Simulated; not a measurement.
# Mo2Te4, r2SCAN: a self-consistent calculation at fixed positions

Program: an electronic-structure code (development build), plane waves with its own PAW datasets. The cell is strained, with displaced atoms. It was generated, and needn't be a real material.

## Input

Lengths are in Å, energies in eV and positions fractional. Keys for the starting density, mixing and convergence are left out.

```yaml
crystal:
  lattice:
    - [1.763991, 2.911138, 0.068782]
    - [-1.752308, 2.904393, 0.086783]
    - [-0.07143, 0.356404, 14.132415]
  atoms:
    - { symbol: Mo, position: [0.304982, 0.353475, 0.255884] }
    - { symbol: Mo, position: [0.668061, 0.713606, 0.750657] }
    - { symbol: Te, position: [0.337063, 0.317502, 0.629773] }
    - { symbol: Te, position: [0.665258, 0.646677, 0.124248] }
    - { symbol: Te, position: [0.328802, 0.347631, 0.879988] }
    - { symbol: Te, position: [0.661072, 0.63658, 0.384735] }
kpoints:
  mp_grid: { grid: [6, 6, 2], shift: [0.0, 0.5, 0.5] }
magnetization:
  spin_polarized: false
scf:
  occupations: { method: fermi_dirac }
  lower_state_search: "off"
hamiltonian:
  pseudopotentials: { kind: paw }
  xc: r2scan
basis:
  ecutwfc: 500
```

## Result

- Free energy: -37915.3320 eV per cell, -6319.2220 eV per atom (its zero depends on the PAW datasets)
- Energy extrapolated to zero smearing: -37915.3302 eV per cell
- Valence electrons: 92
- k-points at the start of the run: 36
- Spin: not polarised

Electrons near each atom are the smooth valence density's integral over a sphere (radii in Å: Mo 1.40, Te 1.40). The spheres may overlap, only waves up to 11 Å⁻¹ are summed, and the values aren't ionic charges.

| Atom | Electrons |
|---|---|
| Mo 1 | 12.74 |
| Mo 2 | 12.89 |
| Te 3 | 14.38 |
| Te 4 | 14.26 |
| Te 5 | 14.27 |
| Te 6 | 14.28 |

Long-wave Fourier components of the smooth valence density, as its integral over the cell times exp(-iG·r), in electrons:

| h k l | d, Å | Re | Im |
|---|---|---|---|
| 0 0 1 | 14.117 | -0.37 | 0.72 |
| 0 0 2 | 7.059 | -22.9 | 0.91 |
| 0 0 3 | 4.706 | 1.05 | -1.70 |
| 0 0 4 | 3.529 | -24.2 | 3.51 |
| 1 0 0 | 3.014 | -25.7 | -0.77 |
| 0 1 0 | 3.002 | -27.6 | -0.25 |
| 1 0 1 | 2.958 | 8.95 | -1.60 |
| 0 1 1 | 2.958 | 7.20 | 4.92 |
| 1 0 -1 | 2.937 | -7.86 | 0.72 |
| 0 1 -1 | 2.916 | -8.20 | -3.84 |
| 1 1 0 | 2.905 | -25.0 | -0.25 |
| 1 1 1 | 2.875 | -11.2 | -2.70 |
| 0 0 5 | 2.824 | -1.64 | -1.99 |
| 1 1 -1 | 2.817 | 11.5 | 4.72 |

This state isn't known to be the ground state.
